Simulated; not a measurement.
# Br3S4Ag4Hg4, a composed functional: a self-consistent calculation at fixed positions

Program: an electronic-structure code (development build), plane waves with its own PAW datasets. The cell is a crystal's, with a point defect. It was generated, and needn't be a real material.

## Input

Lengths are in Å, energies in eV and positions fractional. Keys for the starting density, mixing and convergence are left out.

```yaml
crystal:
  lattice:
    - [6.824926, -0.011916, -0.08953]
    - [-0.013022, 7.498685, -0.032062]
    - [-0.107254, -0.035146, 8.193746]
  atoms:
    - { symbol: Br, position: [0.492407, 0.617616, 0.161433] }
    - { symbol: Br, position: [0.467886, 0.116836, 0.353197] }
    - { symbol: Br, position: [0.015394, 0.885248, 0.832454] }
    - { symbol: S, position: [0.004695, 0.356378, 0.140911] }
    - { symbol: S, position: [0.480137, 0.62516, 0.676668] }
    - { symbol: S, position: [0.499724, 0.137743, 0.847952] }
    - { symbol: S, position: [0.977971, 0.872281, 0.357406] }
    - { symbol: Ag, position: [0.940243, 0.171333, 0.413044] }
    - { symbol: Ag, position: [0.617976, 0.826697, 0.903429] }
    - { symbol: Ag, position: [0.404574, 0.311593, 0.595957] }
    - { symbol: Ag, position: [0.08862, 0.685683, 0.102878] }
    - { symbol: Hg, position: [0.251234, 0.220504, 0.005903] }
    - { symbol: Hg, position: [0.256115, 0.774518, 0.497971] }
    - { symbol: Hg, position: [0.741704, 0.265864, 0.008926] }
    - { symbol: Hg, position: [0.761287, 0.717653, 0.487842] }
kpoints:
  mp_grid: { grid: [3, 3, 3], shift: [0.5, 0.0, 0.5] }
magnetization:
  spin_polarized: false
scf:
  occupations: { method: fermi_dirac }
  lower_state_search: "off"
hamiltonian:
  pseudopotentials: { kind: paw }
  xc: { exchange: r2scan, correlation: pbe }
basis:
  ecutwfc: 500
```

## Result

- Free energy: -97720.6818 eV per cell, -6514.7121 eV per atom (its zero depends on the PAW datasets)
- Energy extrapolated to zero smearing: -97720.6303 eV per cell
- Valence electrons: 201
- k-points at the start of the run: 14
- Spin: not polarised

Electrons near each atom are the smooth valence density's integral over a sphere (radii in Å: Br 1.40, S 1.32, Ag 1.40, Hg 1.40). The spheres may overlap, only waves up to 11 Å⁻¹ are summed, and the values aren't ionic charges.

| Atom | Electrons |
|---|---|
| Br 1 | 6.09 |
| Br 2 | 6.13 |
| Br 3 | 6.10 |
| S 4 | 5.69 |
| S 5 | 5.39 |
| S 6 | 5.65 |
| S 7 | 5.74 |
| Ag 8 | 18.00 |
| Ag 9 | 17.97 |
| Ag 10 | 18.04 |
| Ag 11 | 17.94 |
| Hg 12 | 18.76 |
| Hg 13 | 18.63 |
| Hg 14 | 18.82 |
| Hg 15 | 18.67 |

Long-wave Fourier components of the smooth valence density, as its integral over the cell times exp(-iG·r), in electrons:

| h k l | d, Å | Re | Im |
|---|---|---|---|
| 0 0 1 | 8.191 | 2.31 | -7.12 |
| 0 1 0 | 7.498 | 8.30 | 3.30 |
| 1 0 0 | 6.823 | -2.64 | -3.11 |
| 0 1 -1 | 5.555 | 0.02 | -23.7 |
| 0 1 1 | 5.507 | -2.75 | -15.9 |
| 1 0 -1 | 5.312 | 1.62 | 37.4 |
| 1 0 1 | 5.176 | -1.34 | -27.8 |
| 1 -1 0 | 5.056 | 10.6 | -1.85 |
| 1 1 0 | 5.037 | 0.41 | 10.0 |
| 1 1 -1 | 4.340 | -12.0 | 15.3 |
| 1 -1 -1 | 4.329 | -21.1 | -14.6 |
| 1 -1 1 | 4.276 | -18.4 | 19.6 |
| 1 1 1 | 4.244 | -21.8 | -9.83 |
| 0 0 2 | 4.096 | 71.5 | 3.46 |

This state isn't known to be the ground state.
